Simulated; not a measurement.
# O8H2Hg2, a composed functional: a self-consistent calculation at fixed positions

Program: an electronic-structure code (development build), plane waves with its own PAW datasets. The cell is a known structure type with other elements put in, at an estimated volume. It was generated, and needn't be a real material.

## Input

Lengths are in Å, energies in eV and positions fractional. Keys for the starting density, mixing and convergence are left out.

```yaml
crystal:
  lattice:
    - [0.0, 5.761536, 0.0]
    - [5.367601, -2.880768, 0.0]
    - [1.858555, 0.0, -4.538387]
  atoms:
    - { symbol: O, position: [0.1888, 0.1964, 0.968] }
    - { symbol: O, position: [0.9924, 0.8036, 0.532] }
    - { symbol: O, position: [0.8112, 0.8036, 0.032] }
    - { symbol: O, position: [0.0076, 0.1964, 0.468] }
    - { symbol: O, position: [0.4782, 0.2282, 0.5312] }
    - { symbol: O, position: [0.25, 0.7718, 0.9688] }
    - { symbol: O, position: [0.5218, 0.7718, 0.4688] }
    - { symbol: O, position: [0.75, 0.2282, 0.0312] }
    - { symbol: H, position: [0.18801, 0.0, 0.75] }
    - { symbol: H, position: [0.81199, 0.0, 0.25] }
    - { symbol: Hg, position: [0.5, 0.5, 0.0] }
    - { symbol: Hg, position: [0.0, 0.5, 0.5] }
kpoints:
  mp_grid: { grid: [4, 4, 4], shift: [0.0, 0.0, 0.0] }
magnetization:
  spin_polarized: false
scf:
  occupations: { method: fermi_dirac }
  lower_state_search: "off"
hamiltonian:
  pseudopotentials: { kind: paw }
  xc: { exchange: { rpbe: 0.85, b88: 0.15 }, correlation: pbe }
basis:
  ecutwfc: 420
```

## Result

- Free energy: -32215.2684 eV per cell, -2684.6057 eV per atom (its zero depends on the PAW datasets)
- Energy extrapolated to zero smearing: -32214.9836 eV per cell
- Valence electrons: 90
- k-points at the start of the run: 24
- Spin: not polarised

Electrons near each atom are the smooth valence density's integral over a sphere (radii in Å: O 0.95, H 0.66, Hg 1.40). The spheres may overlap, only waves up to 11 Å⁻¹ are summed, and the values aren't ionic charges.

| Atom | Electrons |
|---|---|
| O 1 | 5.40 |
| O 2 | 5.40 |
| O 3 | 5.40 |
| O 4 | 5.40 |
| O 5 | 5.23 |
| O 6 | 5.23 |
| O 7 | 5.23 |
| O 8 | 5.23 |
| H 9 | 0.38 |
| H 10 | 0.38 |
| Hg 11 | 18.76 |
| Hg 12 | 18.76 |

Long-wave Fourier components of the smooth valence density, as its integral over the cell times exp(-iG·r), in electrons:

| h k l | d, Å | Re | Im |
|---|---|---|---|
| 1 0 0 | 4.984 | 4.61 | 0.00 |
| 1 -1 0 | 4.984 | 4.61 | 0.00 |
| 0 1 0 | 4.967 | -21.2 | 0.00 |
| 1 0 1 | 3.727 | -20.2 | 0.00 |
| 1 -1 -1 | 3.727 | 20.2 | 0.00 |
| 1 0 -1 | 3.077 | -26.3 | 0.00 |
| 1 -1 1 | 3.077 | 26.3 | 0.00 |
| 1 1 1 | 2.894 | 24.7 | 0.00 |
| 1 -2 -1 | 2.894 | -24.7 | 0.00 |
| 2 -1 0 | 2.881 | -19.8 | 0.00 |
| 1 1 0 | 2.871 | 2.38 | 0.00 |
| 1 -2 0 | 2.871 | 2.38 | 0.00 |
| 2 0 0 | 2.492 | 22.0 | 0.00 |
| 2 -2 0 | 2.492 | 22.0 | 0.00 |

This state isn't known to be the ground state.
